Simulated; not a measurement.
# NH4, PBEsol: a self-consistent calculation at fixed positions

Program: an electronic-structure code (development build), plane waves with its own PAW datasets. The system is an isolated atom, molecule or cluster in a periodic box.

## Input

Lengths are in Å, energies in eV and positions fractional. Keys for the starting density, mixing and convergence are left out.

```yaml
crystal:
  lattice:
    - [12.615553, 0.0, 0.0]
    - [0.0, 12.572573, 0.0]
    - [0.0, 0.0, 12.521457]
  atoms:
    - { symbol: "N", position: [0.486140549, 0.497866432, 0.501503219] }
    - { symbol: H, position: [0.442390593, 0.521579127, 0.445715067] }
    - { symbol: H, position: [0.457476272, 0.44390291, 0.533189857] }
    - { symbol: H, position: [0.495423357, 0.55609709, 0.554284933] }
    - { symbol: H, position: [0.557609407, 0.488091887, 0.473421811] }
kpoints:
  mp_grid: { grid: [1, 1, 1], shift: [0.0, 0.0, 0.0] }
magnetization:
  spin_polarized: false
scf:
  occupations: { method: fermi_dirac }
  lower_state_search: "off"
hamiltonian:
  pseudopotentials: { kind: paw }
  xc: pbesol
total_charge: 1
basis:
  ecutwfc: 420
```

## Result

- Free energy: -436.0738 eV per cell, -87.2148 eV per atom (its zero depends on the PAW datasets)
- Energy extrapolated to zero smearing: -436.0738 eV per cell
- Valence electrons: 8
- k-points at the start of the run: 1
- Spin: not polarised

Electrons near each atom are the smooth valence density's integral over a sphere (radii in Å: N 1.02, H 0.66). The spheres may overlap, only waves up to 11 Å⁻¹ are summed, and the values aren't ionic charges.

| Atom | Electrons |
|---|---|
| N 1 | 5.95 |
| H 2 | 1.09 |
| H 3 | 1.28 |
| H 4 | 0.97 |
| H 5 | 1.01 |

Long-wave Fourier components of the smooth valence density, as its integral over the cell times exp(-iG·r), in electrons:

| h k l | d, Å | Re | Im |
|---|---|---|---|
| 1 0 0 | 12.616 | -7.71 | -0.65 |
| 0 1 0 | 12.573 | -7.75 | -0.03 |
| 0 0 1 | 12.521 | -7.74 | 0.08 |
| 1 1 0 | 8.905 | 7.46 | 0.64 |
| 1 -1 0 | 8.905 | 7.48 | 0.60 |
| 1 0 1 | 8.887 | 7.47 | 0.53 |
| 1 0 -1 | 8.887 | 7.45 | 0.71 |
| 0 1 1 | 8.872 | 7.49 | -0.02 |
| 0 1 -1 | 8.872 | 7.50 | 0.10 |
| 1 1 1 | 7.257 | -7.22 | -0.58 |
| 1 1 -1 | 7.257 | -7.22 | -0.68 |
| 1 -1 1 | 7.257 | -7.25 | -0.47 |
| 1 -1 -1 | 7.257 | -7.22 | -0.65 |
| 2 0 0 | 6.308 | 6.91 | 1.20 |

This state isn't known to be the ground state.
